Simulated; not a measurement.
# Cs2RhCl6Na, PBEsol with spin-orbit coupling: a self-consistent calculation at fixed positions

Program: an electronic-structure code (development build), plane waves with its own PAW datasets. The cell is a known structure type with other elements put in, then strained and with its atoms displaced. It was generated, and needn't be a real material.

## Input

Lengths are in Å, energies in eV and positions fractional. Keys for the starting density, mixing and convergence are left out.

```yaml
crystal:
  lattice:
    - [0.144313, 5.290379, 5.184684]
    - [5.201978, 0.307073, 5.021923]
    - [5.468805, 5.394446, 0.040247]
  atoms:
    - { symbol: Cs, position: [0.735236, 0.773742, 0.711519] }
    - { symbol: Cs, position: [0.262402, 0.2595, 0.221953] }
    - { symbol: Rh, position: [0.524722, 0.47964, 0.505473] }
    - { symbol: Cl, position: [0.287651, 0.747507, 0.720608] }
    - { symbol: Cl, position: [0.703011, 0.23302, 0.786829] }
    - { symbol: Cl, position: [0.774588, 0.20871, 0.235892] }
    - { symbol: Cl, position: [0.264159, 0.701017, 0.274844] }
    - { symbol: Cl, position: [0.698212, 0.709367, 0.262885] }
    - { symbol: Cl, position: [0.269128, 0.280539, 0.730496] }
    - { symbol: Na, position: [0.959831, 0.003927, 0.035068] }
kpoints:
  mp_grid: { grid: [3, 3, 3], shift: [0.0, 0.0, 0.5] }
magnetization:
  noncollinear: true
  spin_orbit: true
scf:
  occupations: { method: fermi_dirac }
hamiltonian:
  pseudopotentials: { kind: paw_fr }
  xc: pbesol
basis:
  ecutwfc: 420
```

## Result

- Free energy: -25373.3495 eV per cell, -2537.3349 eV per atom (its zero depends on the PAW datasets)
- Energy extrapolated to zero smearing: -25373.2961 eV per cell
- Valence electrons: 86
- k-points at the start of the run: 14
- Spin: spinor wavefunctions, with every site's spin moment under 0.01 μB

Electrons near each atom are the smooth valence density's integral over a sphere (radii in Å: Cs 1.40, Rh 1.40, Cl 1.28, Na 1.40). The spheres may overlap, only waves up to 11 Å⁻¹ are summed, and the values aren't ionic charges.

| Atom | Electrons |
|---|---|
| Cs 1 | 6.69 |
| Cs 2 | 6.69 |
| Rh 3 | 16.27 |
| Cl 4 | 6.13 |
| Cl 5 | 6.20 |
| Cl 6 | 6.22 |
| Cl 7 | 6.15 |
| Cl 8 | 6.44 |
| Cl 9 | 6.23 |
| Na 10 | 8.55 |

Long-wave Fourier components of the smooth valence density, as its integral over the cell times exp(-iG·r), in electrons:

| h k l | d, Å | Re | Im |
|---|---|---|---|
| 1 1 1 | 6.160 | -9.11 | 0.36 |
| 0 0 1 | 6.093 | -8.78 | -1.56 |
| 1 0 0 | 5.945 | -13.3 | 3.84 |
| 0 1 0 | 5.695 | -8.28 | -2.31 |
| 0 1 1 | 5.250 | 21.2 | -4.22 |
| 1 0 1 | 5.174 | 21.3 | -3.27 |
| 1 1 0 | 5.079 | 21.5 | 3.91 |
| 1 1 2 | 3.840 | 18.3 | 0.27 |
| 2 1 1 | 3.701 | 20.0 | -4.62 |
| 1 0 -1 | 3.699 | 18.1 | 4.89 |
| 1 2 1 | 3.604 | 19.9 | 0.21 |
| 0 1 -1 | 3.552 | 18.6 | -2.62 |
| 1 -1 0 | 3.547 | 18.3 | 3.80 |
| 0 1 2 | 3.234 | -3.76 | -3.99 |

This state isn't known to be the ground state.
